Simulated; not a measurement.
# Ga8Y6, r2SCAN: a self-consistent calculation at fixed positions

Program: an electronic-structure code (development build), plane waves with its own PAW datasets. The cell is a known structure type with other elements put in, at an estimated volume. It was generated, and needn't be a real material.

## Input

Lengths are in Å, energies in eV and positions fractional. Keys for the starting density, mixing and convergence are left out.

```yaml
crystal:
  lattice:
    - [6.61825, 3.821051, 1.96868]
    - [-6.61825, 3.821051, 1.96868]
    - [0.0, -7.642092, 1.96868]
  atoms:
    - { symbol: Ga, position: [0.43849, 0.76584, 0.92842] }
    - { symbol: Ga, position: [0.92842, 0.43849, 0.76584] }
    - { symbol: Ga, position: [0.76584, 0.92842, 0.43849] }
    - { symbol: Ga, position: [0.56151, 0.23416, 0.07158] }
    - { symbol: Ga, position: [0.07158, 0.56151, 0.23416] }
    - { symbol: Ga, position: [0.23416, 0.07158, 0.56151] }
    - { symbol: Ga, position: [0.0, 0.0, 0.0] }
    - { symbol: Ga, position: [0.5, 0.5, 0.5] }
    - { symbol: "Y", position: [0.26988, 0.39689, 0.01303] }
    - { symbol: "Y", position: [0.01303, 0.26988, 0.39689] }
    - { symbol: "Y", position: [0.39689, 0.01303, 0.26988] }
    - { symbol: "Y", position: [0.73012, 0.60311, 0.98697] }
    - { symbol: "Y", position: [0.98697, 0.73012, 0.60311] }
    - { symbol: "Y", position: [0.60311, 0.98697, 0.73012] }
kpoints:
  mp_grid: { grid: [4, 4, 4], shift: [0.0, 0.0, 0.0] }
magnetization:
  spin_polarized: false
scf:
  occupations: { method: gaussian, width: 0.0876 }
  lower_state_search: "off"
hamiltonian:
  pseudopotentials: { kind: paw }
  xc: r2scan
basis:
  ecutwfc: 500
```

## Result

- Free energy: -53489.1191 eV per cell, -3820.6514 eV per atom (its zero depends on the PAW datasets)
- Energy extrapolated to zero smearing: -53489.1013 eV per cell
- Valence electrons: 170
- k-points at the start of the run: 14
- Spin: not polarised

Electrons near each atom are the smooth valence density's integral over a sphere (radii in Å: Ga 1.40, Y 1.40). The spheres may overlap, only waves up to 11 Å⁻¹ are summed, and the values aren't ionic charges.

| Atom | Electrons |
|---|---|
| Ga 1 | 12.07 |
| Ga 2 | 12.07 |
| Ga 3 | 12.07 |
| Ga 4 | 12.07 |
| Ga 5 | 12.07 |
| Ga 6 | 12.07 |
| Ga 7 | 12.18 |
| Ga 8 | 11.92 |
| Y 9 | 8.91 |
| Y 10 | 8.91 |
| Y 11 | 8.91 |
| Y 12 | 8.91 |
| Y 13 | 8.91 |
| Y 14 | 8.91 |

Long-wave Fourier components of the smooth valence density, as its integral over the cell times exp(-iG·r), in electrons:

| h k l | d, Å | Re | Im |
|---|---|---|---|
| 1 -1 0 | 6.618 | -0.24 | 0.00 |
| 0 1 -1 | 6.618 | -0.24 | 0.00 |
| 1 0 -1 | 6.618 | -0.24 | 0.00 |
| 0 0 1 | 5.250 | 2.92 | 0.00 |
| 0 1 0 | 5.250 | 2.92 | 0.00 |
| 1 0 0 | 5.250 | 2.92 | 0.00 |
| 1 1 -1 | 4.113 | -9.38 | 0.00 |
| 1 -1 1 | 4.113 | -9.38 | 0.00 |
| 1 -1 -1 | 4.113 | -9.38 | 0.00 |
| 1 1 -2 | 3.821 | 14.8 | 0.00 |
| 1 -2 1 | 3.821 | 14.8 | 0.00 |
| 2 -1 -1 | 3.821 | 14.8 | 0.00 |
| 0 1 -2 | 3.493 | 19.2 | 0.00 |
| 1 0 -2 | 3.493 | -7.16 | 0.00 |

This state isn't known to be the ground state.
